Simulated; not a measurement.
# Ti2Cl2O2, PBE with spin-orbit coupling: a self-consistent calculation at fixed positions

Program: an electronic-structure code (development build), plane waves with its own PAW datasets. The cell is strained, with displaced atoms. It was generated, and needn't be a real material.

## Input

Lengths are in Å, energies in eV and positions fractional. Keys for the starting density, mixing and convergence are left out.

```yaml
crystal:
  lattice:
    - [3.699141, -0.053447, -0.00797]
    - [-0.047665, 3.470327, 0.059247]
    - [-0.016886, 0.140756, 8.029921]
  atoms:
    - { symbol: Ti, position: [0.982214, 0.528386, 0.120944], spin: 1, spin_axis: [-0.0021, 0.01753, 0.99984] }
    - { symbol: Ti, position: [0.522606, 0.000543, 0.869657], spin: 1, spin_axis: [-0.0021, 0.01753, 0.99984] }
    - { symbol: Cl, position: [0.992713, 0.003191, 0.316775] }
    - { symbol: Cl, position: [0.50017, 0.489088, 0.679861] }
    - { symbol: O, position: [0.987479, 0.987296, 0.944847] }
    - { symbol: O, position: [0.466048, 0.472492, 0.06629] }
kpoints:
  mp_grid: { grid: [5, 5, 3], shift: [0.5, 0.5, 0.0] }
magnetization:
  noncollinear: true
  spin_orbit: true
scf:
  occupations: { method: fermi_dirac }
hamiltonian:
  pseudopotentials: { kind: paw_fr }
  xc: pbe
total_charge: 2
basis:
  ecutwfc: 420
```

## Result

- Free energy: -8315.8962 eV per cell, -1385.9827 eV per atom (its zero depends on the PAW datasets)
- Energy extrapolated to zero smearing: -8315.8961 eV per cell
- Valence electrons: 48
- k-points at the start of the run: 75
- Spin: spinor wavefunctions, with every site's spin moment under 0.01 μB

Electrons near each atom are the smooth valence density's integral over a sphere (radii in Å: Ti 1.40, Cl 1.28, O 0.95). The spheres may overlap, only waves up to 11 Å⁻¹ are summed, and the values aren't ionic charges.

| Atom | Electrons |
|---|---|
| Ti 1 | 11.20 |
| Ti 2 | 11.11 |
| Cl 3 | 6.06 |
| Cl 4 | 6.07 |
| O 5 | 5.69 |
| O 6 | 5.66 |

Long-wave Fourier components of the smooth valence density, as its integral over the cell times exp(-iG·r), in electrons:

| h k l | d, Å | Re | Im |
|---|---|---|---|
| 0 0 1 | 8.026 | 20.6 | -0.03 |
| 0 0 2 | 4.013 | 1.04 | -0.63 |
| 1 0 0 | 3.698 | 0.12 | 1.62 |
| 0 1 0 | 3.468 | 0.19 | 0.54 |
| 1 0 -1 | 3.363 | 1.20 | 15.2 |
| 1 0 1 | 3.354 | 0.02 | -13.7 |
| 0 1 1 | 3.224 | 0.68 | 7.67 |
| 0 1 -1 | 3.144 | -0.67 | -6.24 |
| 1 0 -2 | 2.724 | 2.33 | 2.67 |
| 1 0 2 | 2.715 | -0.02 | -3.56 |
| 0 0 3 | 2.675 | -0.53 | -1.02 |
| 0 1 2 | 2.670 | -0.09 | 22.6 |
| 0 1 -2 | 2.580 | -0.71 | -21.7 |
| 1 -1 0 | 2.566 | 1.13 | -0.78 |

This state isn't known to be the ground state.
